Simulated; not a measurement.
# N4Be4Ca2ZnO4C4H4, a composed functional: a self-consistent calculation at fixed positions

Program: an electronic-structure code (development build), plane waves with its own PAW datasets. The cell is a stack of two films. It was generated, and needn't be a real material.

## Input

Lengths are in Å, energies in eV and positions fractional. Keys for the starting density, mixing and convergence are left out.

```yaml
crystal:
  lattice:
    - [7.201182, -0.079678, 0.094325]
    - [-0.094591, -5.057317, 0.021923]
    - [0.090216, -0.033521, 7.070325]
  atoms:
    - { symbol: "N", position: [0.065961, 0.031971, 0.326652] }
    - { symbol: "N", position: [0.898159, 0.662595, 0.056014] }
    - { symbol: "N", position: [0.56388, 0.86129, 0.192084] }
    - { symbol: "N", position: [0.232342, 0.68289, 0.05532] }
    - { symbol: Be, position: [0.554927, 0.089409, 0.348795] }
    - { symbol: Be, position: [0.436615, 0.681557, 0.055029] }
    - { symbol: Be, position: [0.079591, 0.808691, 0.145115] }
    - { symbol: Be, position: [0.690938, 0.666507, 0.054988] }
    - { symbol: Ca, position: [0.330544, 0.167149, 0.043915] }
    - { symbol: Ca, position: [0.823075, 0.181133, 0.061369] }
    - { symbol: Zn, position: [0.383037, 0.133303, 0.764952] }
    - { symbol: O, position: [0.628374, 0.945124, 0.738877] }
    - { symbol: O, position: [0.925933, 0.789044, 0.480505] }
    - { symbol: C, position: [0.797512, 0.541401, 0.769848] }
    - { symbol: C, position: [0.969427, 0.728259, 0.777109] }
    - { symbol: H, position: [0.790011, 0.418999, 0.863269] }
    - { symbol: H, position: [0.086596, 0.640108, 0.8179] }
    - { symbol: H, position: [0.809477, 0.389054, 0.662671] }
    - { symbol: H, position: [0.961104, 0.876001, 0.864957] }
    - { symbol: C, position: [0.59971, 0.656751, 0.740224] }
    - { symbol: C, position: [0.038584, 0.877514, 0.605195] }
    - { symbol: O, position: [0.449299, 0.528537, 0.724602] }
    - { symbol: O, position: [0.175368, 0.051232, 0.605672] }
kpoints:
  mp_grid: { grid: [3, 4, 3], shift: [0.5, 0.0, 0.0] }
magnetization:
  spin_polarized: false
scf:
  occupations: { method: fermi_dirac, width: 0.0117 }
  lower_state_search: "off"
hamiltonian:
  pseudopotentials: { kind: paw }
  xc:
    exchange: { pbe: { weight: 1.0, kappa: 0.491, mu: 0.2188 } }
    correlation: pbe
total_charge: -1
basis:
  ecutwfc: 420
```

## Result

- Free energy: -12133.1589 eV per cell, -527.5286 eV per atom (its zero depends on the PAW datasets)
- Energy extrapolated to zero smearing: -12133.1556 eV per cell
- Valence electrons: 105
- k-points at the start of the run: 19
- Spin: not polarised

Electrons near each atom are the smooth valence density's integral over a sphere (radii in Å: N 1.02, Be 1.31, Ca 1.40, Zn 1.40, O 0.95, C 1.06, H 0.66). The spheres may overlap, only waves up to 11 Å⁻¹ are summed, and the values aren't ionic charges.

| Atom | Electrons |
|---|---|
| N 1 | 4.56 |
| N 2 | 5.01 |
| N 3 | 5.01 |
| N 4 | 5.09 |
| Be 5 | 2.10 |
| Be 6 | 3.86 |
| Be 7 | 4.40 |
| Be 8 | 3.84 |
| Ca 9 | 9.03 |
| Ca 10 | 8.65 |
| Zn 11 | 11.94 |
| O 12 | 5.70 |
| O 13 | 5.79 |
| C 14 | 4.84 |
| C 15 | 4.94 |
| H 16 | 1.22 |
| H 17 | 0.99 |
| H 18 | 0.88 |
| H 19 | 1.06 |
| C 20 | 4.92 |
| C 21 | 5.30 |
| O 22 | 5.94 |
| O 23 | 5.86 |

Long-wave Fourier components of the smooth valence density, as its integral over the cell times exp(-iG·r), in electrons:

| h k l | d, Å | Re | Im |
|---|---|---|---|
| 1 0 0 | 7.200 | -0.73 | -1.93 |
| 0 0 1 | 7.068 | 16.8 | 19.4 |
| 1 0 1 | 5.111 | -5.23 | -9.68 |
| 0 1 0 | 5.058 | 18.9 | 7.58 |
| 1 0 -1 | 4.980 | -9.34 | 12.6 |
| 1 -1 0 | 4.154 | 10.6 | -19.8 |
| 0 1 1 | 4.131 | -5.07 | -8.39 |
| 1 1 0 | 4.124 | -9.32 | 1.76 |
| 0 1 -1 | 4.096 | -5.79 | -2.38 |
| 2 0 0 | 3.600 | 3.75 | 13.4 |
| 1 1 1 | 3.597 | -5.93 | -7.65 |
| 1 -1 1 | 3.593 | 0.66 | 9.66 |
| 1 -1 -1 | 3.570 | -25.1 | -2.45 |
| 0 0 2 | 3.534 | -8.81 | -17.4 |

This state isn't known to be the ground state.
